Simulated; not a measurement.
# Hg2Cl2S2, r2SCAN: a self-consistent calculation at fixed positions

Program: an electronic-structure code (development build), plane waves with its own PAW datasets. The cell is a known structure type with other elements put in, then strained and with its atoms displaced. It was generated, and needn't be a real material.

## Input

Lengths are in Å, energies in eV and positions fractional. Keys for the starting density, mixing and convergence are left out.

```yaml
crystal:
  lattice:
    - [6.181496, -0.05398, -0.072668]
    - [-0.036997, 4.202403, 0.002091]
    - [-0.302508, 0.006022, 8.687821]
  atoms:
    - { symbol: Hg, position: [0.068049, 0.250142, 0.198089] }
    - { symbol: Hg, position: [0.916125, 0.697883, 0.799911] }
    - { symbol: Cl, position: [0.696188, 0.251518, 0.012228] }
    - { symbol: Cl, position: [0.270747, 0.732588, 0.971568] }
    - { symbol: S, position: [0.38839, 0.231813, 0.374139] }
    - { symbol: S, position: [0.616129, 0.777944, 0.643771] }
kpoints:
  mp_grid: { grid: [3, 4, 2], shift: [0.0, 0.5, 0.5] }
magnetization:
  spin_polarized: false
scf:
  occupations: { method: cold, width: 0.1328 }
  lower_state_search: "off"
hamiltonian:
  pseudopotentials: { kind: paw }
  xc: r2scan
basis:
  ecutwfc: 500
```

## Result

- Free energy: -31632.6562 eV per cell, -5272.1094 eV per atom (its zero depends on the PAW datasets)
- Energy extrapolated to zero smearing: -31632.6519 eV per cell
- Valence electrons: 66
- k-points at the start of the run: 12
- Spin: not polarised

Electrons near each atom are the smooth valence density's integral over a sphere (radii in Å: Hg 1.40, Cl 1.28, S 1.32). The spheres may overlap, only waves up to 11 Å⁻¹ are summed, and the values aren't ionic charges.

| Atom | Electrons |
|---|---|
| Hg 1 | 18.39 |
| Hg 2 | 18.52 |
| Cl 3 | 6.07 |
| Cl 4 | 6.10 |
| S 5 | 4.90 |
| S 6 | 5.03 |

Long-wave Fourier components of the smooth valence density, as its integral over the cell times exp(-iG·r), in electrons:

| h k l | d, Å | Re | Im |
|---|---|---|---|
| 0 0 1 | 8.684 | 17.4 | 1.14 |
| 1 0 0 | 6.175 | 20.8 | 1.36 |
| 1 0 -1 | 5.146 | 28.7 | 1.20 |
| 1 0 1 | 4.925 | -6.27 | -0.45 |
| 0 0 2 | 4.342 | -16.3 | 0.77 |
| 0 1 0 | 4.202 | -4.43 | -0.89 |
| 0 1 1 | 3.783 | -35.9 | -4.52 |
| 0 1 -1 | 3.781 | 30.6 | 4.12 |
| 1 0 -2 | 3.632 | -20.2 | -0.85 |
| 1 -1 0 | 3.502 | 4.06 | -1.35 |
| 1 0 2 | 3.476 | -22.3 | -2.25 |
| 1 1 0 | 3.446 | -12.8 | -2.05 |
| 1 -1 -1 | 3.279 | -27.0 | 2.65 |
| 1 1 -1 | 3.231 | 22.2 | 3.86 |

This state isn't known to be the ground state.
